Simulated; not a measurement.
# Sn2Te4, r2SCANh: a self-consistent calculation at fixed positions

Program: an electronic-structure code (development build), plane waves with its own PAW datasets. The cell is a known structure type with other elements put in, at an estimated volume. It was generated, and needn't be a real material.

## Input

Lengths are in Å, energies in eV and positions fractional. Keys for the starting density, mixing and convergence are left out.

```yaml
crystal:
  lattice:
    - [0.0, 0.0, 6.480279]
    - [5.354454, -3.321544, 3.240139]
    - [5.354454, 3.321544, -3.240139]
  atoms:
    - { symbol: Sn, position: [0.25, 0.0, 0.0] }
    - { symbol: Sn, position: [0.75, 0.0, 0.0] }
    - { symbol: Te, position: [0.21163, 0.91179, 0.33505] }
    - { symbol: Te, position: [0.78837, 0.08821, 0.66495] }
    - { symbol: Te, position: [0.28837, 0.33505, 0.91179] }
    - { symbol: Te, position: [0.71163, 0.66495, 0.08821] }
kpoints:
  mp_grid: { grid: [2, 2, 2], shift: [0, 0, 0] }
magnetization:
  spin_polarized: false
scf:
  occupations: { method: fermi_dirac }
hamiltonian:
  pseudopotentials: { kind: paw }
  xc: r2scanh
basis:
  ecutwfc: 500
```

## Result

The hybrid ran on the mesh above. Its free energy and density were then corrected to a 4×3×3 mesh, by adding the change that an r2SCAN run showed between the two meshes.

- Free energy: -40054.5160 eV per cell, -6675.7527 eV per atom (its zero depends on the PAW datasets)
- Valence electrons: 92
- k-points at the start of the run: 5
- Spin: not polarised

Electrons near each atom are the smooth valence density's integral over a sphere (radii in Å: Sn 1.40, Te 1.40). The spheres may overlap, only waves up to 11 Å⁻¹ are summed, and the values aren't ionic charges.

| Atom | Electrons |
|---|---|
| Sn 1 | 12.72 |
| Sn 2 | 12.72 |
| Te 3 | 14.34 |
| Te 4 | 14.34 |
| Te 5 | 14.34 |
| Te 6 | 14.34 |

Long-wave Fourier components of the smooth valence density, as its integral over the cell times exp(-iG·r), in electrons:

| h k l | d, Å | Re | Im |
|---|---|---|---|
| 0 0 1 | 5.645 | 32.3 | 0.00 |
| 0 1 0 | 5.645 | 32.3 | 0.00 |
| 0 1 1 | 5.354 | 23.9 | 0.00 |
| 1 0 -2 | 3.506 | -41.3 | 0.00 |
| 1 2 0 | 3.506 | 41.3 | 0.00 |
| 1 1 1 | 3.506 | -41.3 | 0.00 |
| 1 -1 -1 | 3.506 | 41.3 | 0.00 |
| 0 1 -1 | 3.321 | -18.2 | 0.00 |
| 2 1 -1 | 3.240 | 23.4 | 0.00 |
| 0 1 2 | 3.144 | 10.3 | 0.00 |
| 0 2 1 | 3.144 | 10.3 | 0.00 |
| 1 0 1 | 2.849 | -11.9 | 0.00 |
| 1 1 -2 | 2.849 | -11.9 | 0.00 |
| 1 2 -1 | 2.849 | 11.9 | 0.00 |

This state isn't known to be the ground state.
